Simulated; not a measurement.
# Ga2Sc3S7Na, PBE: a self-consistent calculation at fixed positions

Program: an electronic-structure code (development build), plane waves with its own PAW datasets. The cell is a crystal's, with a point defect. It was generated, and needn't be a real material.

## Input

Lengths are in Å, energies in eV and positions fractional. Keys for the starting density, mixing and convergence are left out.

```yaml
crystal:
  lattice:
    - [3.815133, 6.606682, -0.000852]
    - [-3.803904, 6.600199, -0.006767]
    - [0.004738, -0.003523, 6.099436]
  atoms:
    - { symbol: Ga, position: [0.674273, 0.663326, 0.419087] }
    - { symbol: Ga, position: [0.349286, 0.333524, 0.596018] }
    - { symbol: Sc, position: [0.484472, 0.502174, 0.964798] }
    - { symbol: Sc, position: [0.993774, 0.483597, 0.994153] }
    - { symbol: Sc, position: [0.494997, 0.998665, 0.994028] }
    - { symbol: S, position: [0.324975, 0.356977, 0.234511] }
    - { symbol: S, position: [0.356153, 0.808275, 0.240973] }
    - { symbol: S, position: [0.831162, 0.331433, 0.226703] }
    - { symbol: S, position: [0.823373, 0.850162, 0.228094] }
    - { symbol: S, position: [0.198734, 0.194769, 0.760951] }
    - { symbol: S, position: [0.159903, 0.665311, 0.742702] }
    - { symbol: S, position: [0.630454, 0.19631, 0.768573] }
    - { symbol: Na, position: [0.992557, 0.024446, 0.494638] }
kpoints:
  mp_grid: { grid: [3, 3, 3], shift: [0.0, 0.0, 0.5] }
magnetization:
  spin_polarized: false
scf:
  occupations: { method: fermi_dirac, width: 0.0789 }
  lower_state_search: "off"
hamiltonian:
  pseudopotentials: { kind: paw }
  xc: pbe
basis:
  ecutwfc: 420
```

## Result

- Free energy: -21789.8384 eV per cell, -1676.1414 eV per atom (its zero depends on the PAW datasets)
- Energy extrapolated to zero smearing: -21789.8372 eV per cell
- Valence electrons: 110
- k-points at the start of the run: 14
- Spin: not polarised

Electrons near each atom are the smooth valence density's integral over a sphere (radii in Å: Ga 1.40, Sc 1.40, S 1.32, Na 1.40). The spheres may overlap, only waves up to 11 Å⁻¹ are summed, and the values aren't ionic charges.

| Atom | Electrons |
|---|---|
| Ga 1 | 11.87 |
| Ga 2 | 12.66 |
| Sc 3 | 9.59 |
| Sc 4 | 9.47 |
| Sc 5 | 9.47 |
| S 6 | 5.42 |
| S 7 | 5.33 |
| S 8 | 5.33 |
| S 9 | 5.27 |
| S 10 | 5.57 |
| S 11 | 5.34 |
| S 12 | 5.56 |
| Na 13 | 8.31 |

Long-wave Fourier components of the smooth valence density, as its integral over the cell times exp(-iG·r), in electrons:

| h k l | d, Å | Re | Im |
|---|---|---|---|
| 1 0 0 | 6.604 | -13.2 | -4.49 |
| 1 1 0 | 6.603 | -10.6 | 5.26 |
| 0 1 0 | 6.595 | -13.3 | -6.79 |
| 0 0 1 | 6.099 | 2.45 | -1.69 |
| 1 1 -1 | 4.483 | 7.38 | -0.76 |
| 1 0 1 | 4.483 | 8.49 | -3.48 |
| 0 1 -1 | 4.482 | -20.2 | -0.01 |
| 1 0 -1 | 4.479 | -20.8 | 0.25 |
| 1 1 1 | 4.478 | -22.0 | 1.35 |
| 0 1 1 | 4.473 | 8.51 | -2.17 |
| 2 1 0 | 3.815 | 17.0 | -3.66 |
| 1 -1 0 | 3.809 | 16.4 | 1.61 |
| 1 2 0 | 3.809 | 16.1 | -0.70 |
| 2 0 0 | 3.302 | 8.33 | 6.94 |

This state isn't known to be the ground state.
